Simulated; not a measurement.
# AuMg2SmNb2Sn2Ir2, r2SCAN: a self-consistent calculation at fixed positions

Program: an electronic-structure code (development build), plane waves with its own PAW datasets. The cell is a stack of two films. It was generated, and needn't be a real material.

## Input

Lengths are in Å, energies in eV and positions fractional. Keys for the starting density, mixing and convergence are left out.

```yaml
crystal:
  lattice:
    - [4.826511, 0.002432, -0.002234]
    - [2.411149, -4.153049, -0.002548]
    - [-0.005537, 0.004096, 11.974617]
  atoms:
    - { symbol: Au, position: [0.344055, 0.56631, 0.047246] }
    - { symbol: Mg, position: [0.707719, 0.84859, 0.151927] }
    - { symbol: Mg, position: [0.358431, 0.511931, 0.338344] }
    - { symbol: Sm, position: [0.995426, 0.217682, 0.248499] }
    - { symbol: Nb, position: [0.85464, 0.384707, 0.488016] }
    - { symbol: Nb, position: [0.164622, 0.734415, 0.757986] }
    - { symbol: Sn, position: [0.168255, 0.73033, 0.556622] }
    - { symbol: Sn, position: [0.50248, 0.074592, 0.814997] }
    - { symbol: Ir, position: [0.514312, 0.068954, 0.623392] }
    - { symbol: Ir, position: [0.841114, 0.396795, 0.894304] }
kpoints:
  mp_grid: { grid: [4, 4, 2], shift: [0.0, 0.5, 0.5] }
magnetization:
  spin_polarized: false
scf:
  occupations: { method: fermi_dirac }
  lower_state_search: standard
hamiltonian:
  pseudopotentials: { kind: paw }
  xc: r2scan
basis:
  ecutwfc: 500
```

## Result

- Free energy: -70363.8697 eV per cell, -7036.3870 eV per atom (its zero depends on the PAW datasets)
- Energy extrapolated to zero smearing: -70363.6449 eV per cell
- Valence electrons: 143
- k-points at the start of the run: 16
- Spin: not polarised

Electrons near each atom are the smooth valence density's integral over a sphere (radii in Å: Au 1.40, Mg 1.40, Sm 1.40, Nb 1.40, Sn 1.40, Ir 1.40). The spheres may overlap, only waves up to 11 Å⁻¹ are summed, and the values aren't ionic charges.

| Atom | Electrons |
|---|---|
| Au 1 | 17.71 |
| Mg 2 | 8.90 |
| Mg 3 | 9.08 |
| Sm 4 | 13.84 |
| Nb 5 | 11.12 |
| Nb 6 | 11.21 |
| Sn 7 | 12.67 |
| Sn 8 | 12.64 |
| Ir 9 | 16.01 |
| Ir 10 | 15.62 |

Long-wave Fourier components of the smooth valence density, as its integral over the cell times exp(-iG·r), in electrons:

| h k l | d, Å | Re | Im |
|---|---|---|---|
| 0 0 1 | 11.975 | 0.42 | 13.3 |
| 0 0 2 | 5.987 | -1.68 | -6.78 |
| 1 0 0 | 4.175 | -5.16 | -7.75 |
| 1 1 0 | 4.172 | 9.88 | 6.52 |
| 0 1 0 | 4.154 | -12.9 | -2.41 |
| 0 0 3 | 3.991 | -11.4 | 12.0 |
| 1 0 -1 | 3.943 | -7.01 | 15.0 |
| 1 0 1 | 3.942 | -4.01 | -5.75 |
| 1 1 -1 | 3.941 | 11.5 | 6.61 |
| 1 1 1 | 3.938 | -8.25 | -13.2 |
| 0 1 -1 | 3.926 | -7.13 | -12.0 |
| 0 1 1 | 3.924 | -13.5 | 15.6 |
| 1 0 -2 | 3.425 | 6.51 | -10.6 |
| 1 1 -2 | 3.425 | -6.59 | -7.07 |

This state isn't known to be the ground state.
